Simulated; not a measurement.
# Si7, r2SCAN: a self-consistent calculation at fixed positions

Program: an electronic-structure code (development build), plane waves with its own PAW datasets. The cell is a known structure type with other elements put in, then strained and with its atoms displaced. It was generated, and needn't be a real material.

## Input

Lengths are in Å, energies in eV and positions fractional. Keys for the starting density, mixing and convergence are left out.

```yaml
crystal:
  lattice:
    - [5.187204, -0.095845, -0.084328]
    - [-0.095845, 5.053094, 0.090781]
    - [-0.084328, 0.090781, 5.265224]
  atoms:
    - { symbol: Si, position: [0.219253, 0.480349, 0.489049] }
    - { symbol: Si, position: [0.517312, 0.241461, 0.502053] }
    - { symbol: Si, position: [0.795089, 0.491663, 0.484012] }
    - { symbol: Si, position: [0.505952, 0.779819, 0.495025] }
    - { symbol: Si, position: [0.497324, 0.516703, 0.196589] }
    - { symbol: Si, position: [0.497398, 0.495625, 0.804277] }
    - { symbol: Si, position: [0.996046, 0.020909, 0.005196] }
kpoints:
  mp_grid: { grid: [4, 4, 4], shift: [0.5, 0.0, 0.5] }
magnetization:
  spin_polarized: false
scf:
  occupations: { method: cold, width: 0.1274 }
  lower_state_search: "off"
hamiltonian:
  pseudopotentials: { kind: paw }
  xc: r2scan
basis:
  ecutwfc: 500
```

## Result

- Free energy: -4457.5125 eV per cell, -636.7875 eV per atom (its zero depends on the PAW datasets)
- Energy extrapolated to zero smearing: -4457.5136 eV per cell
- Valence electrons: 28
- k-points at the start of the run: 32
- Spin: not polarised

Electrons near each atom are the smooth valence density's integral over a sphere (radii in Å: Si 1.40). The spheres may overlap, only waves up to 11 Å⁻¹ are summed, and the values aren't ionic charges.

| Atom | Electrons |
|---|---|
| Si 1 | 4.58 |
| Si 2 | 4.90 |
| Si 3 | 4.56 |
| Si 4 | 4.46 |
| Si 5 | 4.61 |
| Si 6 | 4.39 |
| Si 7 | 2.57 |

Long-wave Fourier components of the smooth valence density, as its integral over the cell times exp(-iG·r), in electrons:

| h k l | d, Å | Re | Im |
|---|---|---|---|
| 0 0 1 | 5.261 | -6.27 | -0.60 |
| 1 0 0 | 5.183 | -6.75 | 0.31 |
| 0 1 0 | 5.048 | -7.24 | -0.65 |
| 1 0 -1 | 3.751 | 3.26 | -0.14 |
| 0 1 1 | 3.707 | 3.90 | 0.46 |
| 1 -1 0 | 3.684 | 3.98 | 0.51 |
| 1 0 1 | 3.636 | 3.25 | -0.27 |
| 0 1 -1 | 3.582 | 3.21 | -0.05 |
| 1 1 0 | 3.552 | 3.83 | -0.21 |
| 1 -1 -1 | 3.087 | 2.16 | 0.18 |
| 1 -1 1 | 2.953 | 2.10 | 0.14 |
| 1 1 1 | 2.947 | 1.67 | -0.13 |
| 1 1 -1 | 2.940 | 2.12 | -0.12 |
| 0 0 2 | 2.630 | 2.48 | 0.27 |

This state isn't known to be the ground state.
